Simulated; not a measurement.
# Ti8O24Ca8, r2SCAN +U: a self-consistent calculation at fixed positions

Program: an electronic-structure code (development build), plane waves with its own PAW datasets. The cell is a crystal's, with a point defect. It was generated, and needn't be a real material. It carries a charge of +1 e.

## Input

Lengths are in Å, energies in eV and positions fractional. Keys for the starting density, mixing and convergence are left out.

```yaml
crystal:
  lattice:
    - [7.80288147, 0.0, 0.0]
    - [0.0, 7.80288147, 0.0]
    - [0.0, 0.0, 7.80288147]
  atoms:
    - { symbol: Ti, position: [0.0, 0.0, 0.0] }
    - { symbol: Ti, position: [0.0, 0.0, 0.5] }
    - { symbol: Ti, position: [0.0, 0.5, 0.0] }
    - { symbol: Ti, position: [0.0, 0.5, 0.5] }
    - { symbol: Ti, position: [0.5, 0.0, 0.0] }
    - { symbol: Ti, position: [0.5, 0.0, 0.5] }
    - { symbol: Ti, position: [0.5, 0.5, 0.008924785] }
    - { symbol: Ti, position: [0.5, 0.5, 0.491075215] }
    - { symbol: O, position: [0.25, 0.0, 0.0] }
    - { symbol: O, position: [0.25, 0.0, 0.5] }
    - { symbol: O, position: [0.25, 0.5, 0.0] }
    - { symbol: O, position: [0.25, 0.5, 0.5] }
    - { symbol: O, position: [0.75, 0.0, 0.0] }
    - { symbol: O, position: [0.75, 0.0, 0.5] }
    - { symbol: O, position: [0.75, 0.5, 0.0] }
    - { symbol: O, position: [0.75, 0.5, 0.5] }
    - { symbol: O, position: [0.0, 0.25, 0.0] }
    - { symbol: O, position: [0.0, 0.25, 0.5] }
    - { symbol: O, position: [0.0, 0.75, 0.0] }
    - { symbol: O, position: [0.0, 0.75, 0.5] }
    - { symbol: O, position: [0.5, 0.25, 0.0] }
    - { symbol: O, position: [0.5, 0.25, 0.5] }
    - { symbol: O, position: [0.5, 0.75, 0.0] }
    - { symbol: O, position: [0.5, 0.75, 0.5] }
    - { symbol: O, position: [0.0, 0.0, 0.25] }
    - { symbol: O, position: [0.0, 0.0, 0.75] }
    - { symbol: O, position: [0.0, 0.5, 0.25] }
    - { symbol: O, position: [0.0, 0.5, 0.75] }
    - { symbol: O, position: [0.5, 0.0, 0.25] }
    - { symbol: O, position: [0.5, 0.0, 0.75] }
    - { symbol: O, position: [0.5, 0.5, 0.25] }
    - { symbol: O, position: [0.5, 0.5, 0.75], spin: 1.0 }
    - { symbol: Ca, position: [0.25, 0.25, 0.25] }
    - { symbol: Ca, position: [0.25, 0.25, 0.75] }
    - { symbol: Ca, position: [0.25, 0.75, 0.25] }
    - { symbol: Ca, position: [0.25, 0.75, 0.75] }
    - { symbol: Ca, position: [0.75, 0.25, 0.25] }
    - { symbol: Ca, position: [0.75, 0.25, 0.75] }
    - { symbol: Ca, position: [0.75, 0.75, 0.25] }
    - { symbol: Ca, position: [0.75, 0.75, 0.75] }
kpoints:
  mp_grid: { grid: [3, 3, 3], shift: [0.5, 0.5, 0.5] }
magnetization:
  spin_polarized: true
scf:
  occupations: { method: fermi_dirac, width: 0.0478 }
hamiltonian:
  pseudopotentials: { kind: paw }
  xc: r2scan
  hubbard:
    projectors: all-electron-ortho-atomic
    sites: [{ species: O, l: p, u_eff: 7.65 }]
basis:
  ecutwfc: 500
total_charge: 1
```

## Result

- Free energy: -48271.0958 eV per cell, -1206.7774 eV per atom (its zero depends on the PAW datasets)
- Energy extrapolated to zero smearing: -48271.0958 eV per cell
- Valence electrons: 319
- k-points at the start of the run: 14 (the crystal's symmetry wasn't imposed)
- Spin: collinear

Electrons near each atom are the smooth valence density's integral over a sphere (radii in Å: Ti 1.40, O 0.95, Ca 1.40). The spheres may overlap, only waves up to 11 Å⁻¹ are summed, and the values aren't ionic charges. The spin moments are the program's own, from other spheres that don't overlap.

| Atom | Electrons | Spin moment, μB |
|---|---|---|
| Ti 1 | 11.80 | 0.00 |
| Ti 2 | 11.80 | 0.00 |
| Ti 3 | 11.80 | 0.00 |
| Ti 4 | 11.80 | 0.00 |
| Ti 5 | 11.80 | 0.00 |
| Ti 6 | 11.80 | 0.00 |
| Ti 7 | 11.85 | -0.02 |
| Ti 8 | 11.85 | -0.02 |
| O 9 | 5.85 | 0.00 |
| O 10 | 5.85 | 0.00 |
| O 11 | 5.85 | 0.00 |
| O 12 | 5.85 | 0.00 |
| O 13 | 5.85 | 0.00 |
| O 14 | 5.85 | 0.00 |
| O 15 | 5.85 | 0.00 |
| O 16 | 5.85 | 0.00 |
| O 17 | 5.85 | 0.00 |
| O 18 | 5.85 | 0.00 |
| O 19 | 5.85 | 0.00 |
| O 20 | 5.85 | 0.00 |
| O 21 | 5.85 | 0.03 |
| O 22 | 5.85 | 0.03 |
| O 23 | 5.85 | 0.03 |
| O 24 | 5.85 | 0.03 |
| O 25 | 5.85 | 0.00 |
| O 26 | 5.85 | 0.00 |
| O 27 | 5.85 | 0.00 |
| O 28 | 5.85 | 0.00 |
| O 29 | 5.85 | 0.01 |
| O 30 | 5.85 | 0.00 |
| O 31 | 5.89 | -0.01 |
| O 32 | 5.58 | 0.79 |
| Ca 33 | 8.24 | 0.00 |
| Ca 34 | 8.24 | 0.00 |
| Ca 35 | 8.24 | 0.00 |
| Ca 36 | 8.24 | 0.00 |
| Ca 37 | 8.24 | 0.00 |
| Ca 38 | 8.24 | 0.00 |
| Ca 39 | 8.24 | 0.00 |
| Ca 40 | 8.24 | 0.00 |

Long-wave Fourier components of the smooth valence density, as the integral over the cell of the density times exp(-iG·r), in electrons:

| h k l | d, Å | Re | Im |
|---|---|---|---|
| 0 0 1 | 7.803 | 0.00 | -1.39 |
| 0 1 0 | 7.803 | 0.29 | 0.00 |
| 1 0 0 | 7.803 | 0.37 | 0.00 |
| 0 1 1 | 5.518 | 0.00 | 1.32 |
| 0 1 -1 | 5.518 | 0.00 | -1.32 |
| 1 0 1 | 5.518 | 0.00 | 1.34 |
| 1 0 -1 | 5.518 | 0.00 | -1.34 |
| 1 1 0 | 5.518 | -0.29 | 0.00 |
| 1 -1 0 | 5.518 | -0.29 | 0.00 |
| 1 1 1 | 4.505 | 0.00 | -1.27 |
| 1 1 -1 | 4.505 | 0.00 | 1.27 |
| 1 -1 1 | 4.505 | 0.00 | -1.27 |
| 1 -1 -1 | 4.505 | 0.00 | 1.27 |
| 0 0 2 | 3.901 | 55.4 | 0.00 |

This state isn't known to be the ground state.
